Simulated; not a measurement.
# Cs2Cl4I2, PBE: a self-consistent calculation at fixed positions

Program: an electronic-structure code (development build), plane waves with its own PAW datasets. The cell is a known structure type with other elements put in, then strained and with its atoms displaced. It was generated, and needn't be a real material.

## Input

Lengths are in Å, energies in eV and positions fractional. Keys for the starting density, mixing and convergence are left out.

```yaml
crystal:
  lattice:
    - [4.599482, -0.06352, 0.002886]
    - [2.439159, -10.287031, -0.157918]
    - [-0.003752, -0.094376, -6.018181]
  atoms:
    - { symbol: Cs, position: [0.602853, 0.851362, 0.72342] }
    - { symbol: Cs, position: [0.495588, 0.163379, 0.279671] }
    - { symbol: Cl, position: [0.287067, 0.5275, 0.751151] }
    - { symbol: Cl, position: [0.796155, 0.4471, 0.229617] }
    - { symbol: I, position: [0.849894, 0.424977, 0.723525] }
    - { symbol: I, position: [0.145106, 0.628511, 0.258578] }
    - { symbol: Cl, position: [0.00681, 0.129224, 0.803868] }
    - { symbol: Cl, position: [0.008228, 0.862659, 0.184147] }
kpoints:
  mp_grid: { grid: [4, 2, 3], shift: [0.0, 0.0, 0.0] }
magnetization:
  spin_polarized: false
scf:
  occupations: { method: fermi_dirac }
  lower_state_search: "off"
hamiltonian:
  pseudopotentials: { kind: paw }
  xc: pbe
basis:
  ecutwfc: 420
```

## Result

- Free energy: -30690.0043 eV per cell, -3836.2505 eV per atom (its zero depends on the PAW datasets)
- Energy extrapolated to zero smearing: -30689.9434 eV per cell
- Valence electrons: 80
- k-points at the start of the run: 14
- Spin: not polarised

Electrons near each atom are the smooth valence density's integral over a sphere (radii in Å: Cs 1.40, Cl 1.28, I 1.40). The spheres may overlap, only waves up to 11 Å⁻¹ are summed, and the values aren't ionic charges.

| Atom | Electrons |
|---|---|
| Cs 1 | 6.68 |
| Cs 2 | 6.67 |
| Cl 3 | 6.22 |
| Cl 4 | 6.15 |
| I 5 | 15.02 |
| I 6 | 15.06 |
| Cl 7 | 6.18 |
| Cl 8 | 6.23 |

Long-wave Fourier components of the smooth valence density, as its integral over the cell times exp(-iG·r), in electrons:

| h k l | d, Å | Re | Im |
|---|---|---|---|
| 0 1 0 | 10.249 | -20.5 | 3.06 |
| 0 0 1 | 6.016 | -0.23 | 0.03 |
| 0 1 1 | 5.260 | 15.2 | -1.17 |
| 0 2 0 | 5.124 | 11.5 | -1.02 |
| 0 1 -1 | 5.119 | -8.19 | 2.57 |
| 1 1 0 | 4.513 | 1.33 | 2.15 |
| 1 0 0 | 4.461 | 17.1 | 2.83 |
| 0 2 1 | 3.963 | -17.3 | 9.38 |
| 1 2 0 | 3.864 | -18.4 | 4.72 |
| 0 2 -1 | 3.842 | 16.2 | -9.70 |
| 1 -1 0 | 3.767 | -20.8 | -3.23 |
| 1 1 1 | 3.619 | 28.5 | -3.18 |
| 1 1 -1 | 3.602 | -21.4 | 4.11 |
| 1 0 -1 | 3.598 | 15.6 | 0.45 |

This state isn't known to be the ground state.
